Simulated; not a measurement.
# P6Ti8, r2SCAN: a self-consistent calculation at fixed positions

Program: an electronic-structure code (development build), plane waves with its own PAW datasets. The cell is strained, with displaced atoms. It was generated, and needn't be a real material.

## Input

Lengths are in Å, energies in eV and positions fractional. Keys for the starting density, mixing and convergence are left out.

```yaml
crystal:
  lattice:
    - [-3.773374, 3.774206, 3.773316]
    - [3.775635, -3.770458, 3.771829]
    - [3.771831, 3.768914, -3.769568]
  atoms:
    - { symbol: P, position: [0.257713, 0.666067, 0.426981] }
    - { symbol: P, position: [0.343887, 0.278596, 0.601949] }
    - { symbol: P, position: [0.745789, 0.853463, 0.142481] }
    - { symbol: P, position: [0.13711, 0.744128, 0.880698] }
    - { symbol: P, position: [0.630216, 0.351268, 0.311479] }
    - { symbol: P, position: [0.890134, 0.109466, 0.743409] }
    - { symbol: Ti, position: [0.128743, 0.147619, 0.122165] }
    - { symbol: Ti, position: [0.882362, 0.540378, 0.044971] }
    - { symbol: Ti, position: [0.505202, 0.01597, 0.363598] }
    - { symbol: Ti, position: [0.938847, 0.835865, 0.468435] }
    - { symbol: Ti, position: [0.379545, 0.490556, 0.99544] }
    - { symbol: Ti, position: [0.611824, 0.623208, 0.625022] }
    - { symbol: Ti, position: [0.024973, 0.318619, 0.489022] }
    - { symbol: Ti, position: [0.496655, 0.009547, 0.870305] }
kpoints:
  mp_grid: { grid: [4, 4, 4], shift: [0.5, 0.5, 0.5] }
magnetization:
  spin_polarized: false
scf:
  occupations: { method: gaussian, width: 0.0596 }
  lower_state_search: "off"
hamiltonian:
  pseudopotentials: { kind: paw }
  xc: r2scan
basis:
  ecutwfc: 500
```

## Result

- Free energy: -24602.6476 eV per cell, -1757.3320 eV per atom (its zero depends on the PAW datasets)
- Energy extrapolated to zero smearing: -24602.6390 eV per cell
- Valence electrons: 126
- k-points at the start of the run: 32
- Spin: not polarised

Electrons near each atom are the smooth valence density's integral over a sphere (radii in Å: P 1.39, Ti 1.40). The spheres may overlap, only waves up to 11 Å⁻¹ are summed, and the values aren't ionic charges.

| Atom | Electrons |
|---|---|
| P 1 | 4.88 |
| P 2 | 5.23 |
| P 3 | 5.18 |
| P 4 | 4.72 |
| P 5 | 5.01 |
| P 6 | 4.95 |
| Ti 7 | 11.05 |
| Ti 8 | 10.96 |
| Ti 9 | 11.10 |
| Ti 10 | 11.40 |
| Ti 11 | 11.06 |
| Ti 12 | 11.28 |
| Ti 13 | 11.42 |
| Ti 14 | 10.89 |

Long-wave Fourier components of the smooth valence density, as its integral over the cell times exp(-iG·r), in electrons:

| h k l | d, Å | Re | Im |
|---|---|---|---|
| 0 1 0 | 5.338 | 0.31 | -0.34 |
| 1 0 0 | 5.337 | -1.03 | 0.57 |
| 1 -1 0 | 5.336 | 7.89 | 2.62 |
| 1 0 -1 | 5.334 | -3.44 | 1.20 |
| 0 0 1 | 5.334 | -2.61 | -4.92 |
| 0 1 -1 | 5.332 | -0.18 | 2.16 |
| 1 -1 -1 | 3.774 | 1.09 | -5.26 |
| 1 1 -1 | 3.773 | -1.86 | -4.98 |
| 1 -1 1 | 3.772 | -6.25 | -3.09 |
| 1 1 0 | 3.082 | -15.8 | -5.52 |
| 0 1 1 | 3.082 | -10.6 | -6.97 |
| 1 -2 0 | 3.081 | -22.5 | -4.66 |
| 2 -1 -1 | 3.081 | 7.03 | -11.6 |
| 2 -1 0 | 3.081 | 18.4 | -3.43 |

This state isn't known to be the ground state.
